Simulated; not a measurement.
# Cu6P2Se8, PBE: a self-consistent calculation at fixed positions

Program: an electronic-structure code (development build), plane waves with its own PAW datasets. The cell is strained, with displaced atoms. It was generated, and needn't be a real material. It carries a charge of -1 e.

## Input

Lengths are in Å, energies in eV and positions fractional. Keys for the starting density, mixing and convergence are left out.

```yaml
crystal:
  lattice:
    - [7.43945, -0.006013, -0.041173]
    - [-0.005204, 6.553379, -0.003383]
    - [-0.034133, -0.003241, 6.393872]
  atoms:
    - { symbol: Cu, position: [0.976623, 0.139261, 0.466876] }
    - { symbol: Cu, position: [0.462309, 0.84295, 0.998918] }
    - { symbol: Cu, position: [0.256269, 0.283266, 0.024958] }
    - { symbol: Cu, position: [0.238994, 0.687115, 0.515849] }
    - { symbol: Cu, position: [0.770344, 0.330919, 0.013381] }
    - { symbol: Cu, position: [0.758798, 0.662617, 0.505273] }
    - { symbol: P, position: [0.008597, 0.798375, 0.990301] }
    - { symbol: P, position: [0.468577, 0.170478, 0.504233] }
    - { symbol: Se, position: [0.006293, 0.836089, 0.32658] }
    - { symbol: Se, position: [0.482029, 0.17573, 0.840615] }
    - { symbol: Se, position: [0.994244, 0.152678, 0.896127] }
    - { symbol: Se, position: [0.482995, 0.836649, 0.39932] }
    - { symbol: Se, position: [0.267696, 0.335527, 0.387184] }
    - { symbol: Se, position: [0.234868, 0.671925, 0.895234] }
    - { symbol: Se, position: [0.75889, 0.302522, 0.39026] }
    - { symbol: Se, position: [0.707569, 0.669078, 0.84743] }
kpoints:
  mp_grid: { grid: [3, 3, 3], shift: [0.0, 0.5, 0.5] }
magnetization:
  spin_polarized: false
scf:
  occupations: { method: fermi_dirac, width: 0.0224 }
  lower_state_search: "off"
hamiltonian:
  pseudopotentials: { kind: paw }
  xc: pbe
total_charge: -1
basis:
  ecutwfc: 420
```

## Result

- Free energy: -85002.3681 eV per cell, -5312.6480 eV per atom (its zero depends on the PAW datasets)
- Energy extrapolated to zero smearing: -85002.3652 eV per cell
- Valence electrons: 253
- k-points at the start of the run: 14
- Spin: not polarised

Electrons near each atom are the smooth valence density's integral over a sphere (radii in Å: Cu 1.40, P 1.39, Se 1.40). The spheres may overlap, only waves up to 11 Å⁻¹ are summed, and the values aren't ionic charges.

| Atom | Electrons |
|---|---|
| Cu 1 | 19.17 |
| Cu 2 | 18.90 |
| Cu 3 | 18.95 |
| Cu 4 | 18.89 |
| Cu 5 | 18.75 |
| Cu 6 | 18.77 |
| P 7 | 5.24 |
| P 8 | 5.34 |
| Se 9 | 15.49 |
| Se 10 | 15.48 |
| Se 11 | 15.33 |
| Se 12 | 15.32 |
| Se 13 | 15.53 |
| Se 14 | 15.70 |
| Se 15 | 15.56 |
| Se 16 | 15.20 |

Long-wave Fourier components of the smooth valence density, as the integral over the cell of the density times exp(-iG·r), in electrons:

| h k l | d, Å | Re | Im |
|---|---|---|---|
| 1 0 0 | 7.439 | 1.07 | -6.31 |
| 0 1 0 | 6.553 | -0.34 | -0.57 |
| 0 0 1 | 6.394 | -1.21 | -3.40 |
| 1 -1 0 | 4.921 | -3.95 | 13.5 |
| 1 1 0 | 4.913 | 9.24 | -27.5 |
| 1 0 -1 | 4.875 | -16.9 | 3.78 |
| 1 0 1 | 4.823 | -21.9 | -20.6 |
| 0 1 -1 | 4.579 | 9.47 | -19.2 |
| 0 1 1 | 4.574 | -5.14 | -27.6 |
| 1 -1 -1 | 3.912 | -13.9 | -0.63 |
| 1 1 -1 | 3.911 | -13.9 | -2.77 |
| 1 -1 1 | 3.888 | -7.78 | -3.17 |
| 1 1 1 | 3.881 | -10.4 | -15.2 |
| 2 0 0 | 3.720 | -27.1 | 18.1 |

This state isn't known to be the ground state.
